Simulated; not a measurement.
# S6Hf6, PBE: a self-consistent calculation at fixed positions

Program: an electronic-structure code (development build), plane waves with its own PAW datasets. The cell is a slab in vacuum. It was generated, and needn't be a real material.

## Input

Lengths are in Å, energies in eV and positions fractional. Keys for the starting density, mixing and convergence are left out.

```yaml
crystal:
  lattice:
    - [3.766382, 0.0, 0.0]
    - [-1.884878, -3.264242, 0.0]
    - [0.0, 0.0, 33.709797]
  atoms:
    - { symbol: S, position: [0.700464, 0.192202, 0.28253176] }
    - { symbol: S, position: [0.12157, 0.964964, 0.38179818] }
    - { symbol: S, position: [0.478492, 0.685941, 0.47289054] }
    - { symbol: S, position: [0.710585, 0.187989, 0.55702918] }
    - { symbol: S, position: [0.127823, 0.851631, 0.65316661] }
    - { symbol: S, position: [0.397492, 0.587207, 0.74784779] }
    - { symbol: Hf, position: [0.107879, 0.9118, 0.25215222] }
    - { symbol: Hf, position: [0.452493, 0.623567, 0.34082614] }
    - { symbol: Hf, position: [0.679264, 0.212746, 0.42540701] }
    - { symbol: Hf, position: [0.092586, 0.900478, 0.51836364] }
    - { symbol: Hf, position: [0.435963, 0.588713, 0.61456768] }
    - { symbol: Hf, position: [0.813816, 0.237368, 0.69399155] }
kpoints:
  mp_grid: { grid: [6, 6, 1], shift: [0.0, 0.0, 0.0] }
magnetization:
  spin_polarized: false
scf:
  occupations: { method: gaussian, width: 0.05 }
  lower_state_search: "off"
hamiltonian:
  pseudopotentials: { kind: paw }
  xc: pbe
efield:
  axis: 3
  dipole_correction: true
basis:
  ecutwfc: 420
```

## Result

- Free energy: -99748.9955 eV per cell, -8312.4163 eV per atom (its zero depends on the PAW datasets)
- Energy extrapolated to zero smearing: -99748.9916 eV per cell
- Valence electrons: 192
- k-points at the start of the run: 20
- Spin: not polarised

Electrons near each atom are the smooth valence density's integral over a sphere (radii in Å: S 1.32, Hf 1.40). The spheres may overlap, only waves up to 11 Å⁻¹ are summed, and the values aren't ionic charges.

| Atom | Electrons |
|---|---|
| S 1 | 5.80 |
| S 2 | 5.73 |
| S 3 | 5.66 |
| S 4 | 5.59 |
| S 5 | 5.84 |
| S 6 | 5.13 |
| Hf 7 | 24.16 |
| Hf 8 | 23.95 |
| Hf 9 | 24.14 |
| Hf 10 | 24.12 |
| Hf 11 | 24.09 |
| Hf 12 | 23.89 |

Long-wave Fourier components of the smooth valence density, as its integral over the cell times exp(-iG·r), in electrons:

| h k l | d, Å | Re | Im |
|---|---|---|---|
| 0 0 1 | 33.710 | -112 | -13.0 |
| 0 0 2 | 16.855 | -15.2 | -2.54 |
| 0 0 3 | 11.237 | 38.6 | 11.9 |
| 0 0 4 | 8.427 | 8.00 | 9.15 |
| 0 0 5 | 6.742 | -16.7 | -18.5 |
| 0 0 6 | 5.618 | -5.39 | -8.14 |
| 0 0 7 | 4.816 | -0.52 | 22.9 |
| 0 0 8 | 4.214 | 16.6 | 0.78 |
| 0 0 9 | 3.745 | -5.23 | -7.41 |
| 0 0 10 | 3.371 | -5.34 | -41.0 |
| 0 1 0 | 3.264 | 10.8 | 8.69 |
| 1 -1 0 | 3.263 | -5.31 | 2.27 |
| 1 0 0 | 3.262 | -8.53 | -1.40 |
| 0 1 1 | 3.249 | 13.5 | -21.5 |

This state isn't known to be the ground state.
